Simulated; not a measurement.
# Ga4O6, PBEsol: a self-consistent calculation at fixed positions

Program: an electronic-structure code (development build), plane waves with its own PAW datasets. The cell is strained, with displaced atoms. It was generated, and needn't be a real material.

## Input

Lengths are in Å, energies in eV and positions fractional. Keys for the starting density, mixing and convergence are left out.

```yaml
crystal:
  lattice:
    - [2.439407, 4.404759, -0.040648]
    - [-2.508897, 4.444879, 0.034802]
    - [-2.55354, 1.491963, 4.490971]
  atoms:
    - { symbol: Ga, position: [0.338468, 0.325904, 0.037586] }
    - { symbol: Ga, position: [0.167464, 0.701305, 0.43666] }
    - { symbol: Ga, position: [0.679581, 0.630419, 0.973284] }
    - { symbol: Ga, position: [0.897517, 0.25476, 0.60055] }
    - { symbol: O, position: [0.579945, 0.213358, 0.719794] }
    - { symbol: O, position: [0.273215, 0.773902, 0.768665] }
    - { symbol: O, position: [0.913141, 0.556746, 0.740529] }
    - { symbol: O, position: [0.504395, 0.753617, 0.255446] }
    - { symbol: O, position: [0.737994, 0.206976, 0.239817] }
    - { symbol: O, position: [0.061586, 0.477403, 0.260177] }
kpoints:
  mp_grid: { grid: [5, 5, 4], shift: [0.0, 0.0, 0.5] }
magnetization:
  spin_polarized: false
scf:
  occupations: { method: fermi_dirac }
  lower_state_search: "off"
hamiltonian:
  pseudopotentials: { kind: paw }
  xc: pbesol
basis:
  ecutwfc: 420
```

## Result

- Free energy: -18339.5144 eV per cell, -1833.9514 eV per atom (its zero depends on the PAW datasets)
- Energy extrapolated to zero smearing: -18339.5144 eV per cell
- Valence electrons: 88
- k-points at the start of the run: 50
- Spin: not polarised

Electrons near each atom are the smooth valence density's integral over a sphere (radii in Å: Ga 1.40, O 0.95). The spheres may overlap, only waves up to 11 Å⁻¹ are summed, and the values aren't ionic charges.

| Atom | Electrons |
|---|---|
| Ga 1 | 12.96 |
| Ga 2 | 12.61 |
| Ga 3 | 13.84 |
| Ga 4 | 13.13 |
| O 5 | 5.75 |
| O 6 | 5.84 |
| O 7 | 5.80 |
| O 8 | 5.72 |
| O 9 | 5.80 |
| O 10 | 5.75 |

Long-wave Fourier components of the smooth valence density, as its integral over the cell times exp(-iG·r), in electrons:

| h k l | d, Å | Re | Im |
|---|---|---|---|
| 0 0 1 | 4.453 | 1.54 | 1.28 |
| 1 1 0 | 4.202 | 4.72 | -1.21 |
| 0 1 1 | 4.166 | -3.86 | 0.45 |
| 1 0 0 | 4.051 | 1.74 | 1.30 |
| 1 1 1 | 3.686 | -11.4 | 1.10 |
| 1 0 -1 | 3.654 | -12.6 | -0.23 |
| 0 1 0 | 3.601 | -20.6 | -0.74 |
| 0 1 2 | 2.682 | -27.8 | -1.18 |
| 1 1 -1 | 2.668 | -21.2 | -3.99 |
| 1 0 1 | 2.601 | -22.7 | 5.33 |
| 1 2 1 | 2.551 | 23.9 | 1.73 |
| 2 1 0 | 2.516 | 20.1 | -3.15 |
| 1 -1 -1 | 2.473 | 18.5 | -3.83 |
| 1 0 -2 | 2.296 | -7.58 | -3.35 |

This state isn't known to be the ground state.
